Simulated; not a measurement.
# Hf2Sn2Ni2, PBE with spin-orbit coupling: a self-consistent calculation at fixed positions

Program: an electronic-structure code (development build), plane waves with its own PAW datasets. The cell is strained, with displaced atoms. It was generated, and needn't be a real material.

## Input

Lengths are in Å, energies in eV and positions fractional. Keys for the starting density, mixing and convergence are left out.

```yaml
crystal:
  lattice:
    - [-3.282071, 0.054017, 3.148728]
    - [3.135585, 0.005853, 3.002241]
    - [-0.048164, 6.253181, 0.05987]
  atoms:
    - { symbol: Hf, position: [0.037724, 0.495542, 0.23945] }
    - { symbol: Hf, position: [0.483754, 0.001828, 0.770602] }
    - { symbol: Sn, position: [0.009352, 0.042442, 0.004831] }
    - { symbol: Sn, position: [0.499984, 0.470966, 0.487205] }
    - { symbol: Ni, position: [0.966321, 0.97378, 0.502179] }
    - { symbol: Ni, position: [0.535595, 0.486752, 0.981505] }
kpoints:
  mp_grid: { grid: [4, 4, 3], shift: [0.0, 0.5, 0.5] }
magnetization:
  noncollinear: true
  spin_orbit: true
scf:
  occupations: { method: fermi_dirac }
hamiltonian:
  pseudopotentials: { kind: paw_fr }
  xc: pbe
basis:
  ecutwfc: 420
```

## Result

- Free energy: -55210.3428 eV per cell, -9201.7238 eV per atom (its zero depends on the PAW datasets)
- Energy extrapolated to zero smearing: -55210.2715 eV per cell
- Valence electrons: 116
- k-points at the start of the run: 24
- Spin: spinor wavefunctions, with every site's spin moment under 0.01 μB

Electrons near each atom are the smooth valence density's integral over a sphere (radii in Å: Hf 1.40, Sn 1.40, Ni 1.38). The spheres may overlap, only waves up to 11 Å⁻¹ are summed, and the values aren't ionic charges.

| Atom | Electrons |
|---|---|
| Hf 1 | 24.22 |
| Hf 2 | 24.20 |
| Sn 3 | 12.70 |
| Sn 4 | 12.52 |
| Ni 5 | 17.44 |
| Ni 6 | 17.62 |

Long-wave Fourier components of the smooth valence density, as the integral over the cell of the density times exp(-iG·r), in electrons:

| h k l | d, Å | Re | Im |
|---|---|---|---|
| 0 0 1 | 6.252 | 4.49 | 0.69 |
| 1 0 0 | 4.543 | -0.45 | -1.02 |
| 0 1 0 | 4.337 | -0.37 | -4.27 |
| 1 0 1 | 3.718 | -14.1 | -40.3 |
| 1 0 -1 | 3.634 | -8.06 | 37.9 |
| 0 1 1 | 3.569 | -10.0 | 32.6 |
| 0 1 -1 | 3.558 | -9.18 | -41.5 |
| 1 -1 0 | 3.206 | 8.80 | -0.66 |
| 0 0 2 | 3.126 | 9.17 | 5.90 |
| 1 1 0 | 3.073 | 7.64 | 4.08 |
| 1 -1 1 | 2.870 | 2.82 | -1.12 |
| 1 -1 -1 | 2.836 | -10.6 | -1.97 |
| 1 1 1 | 2.778 | 2.32 | -9.79 |
| 1 1 -1 | 2.737 | -7.67 | -11.0 |

This state isn't known to be the ground state.
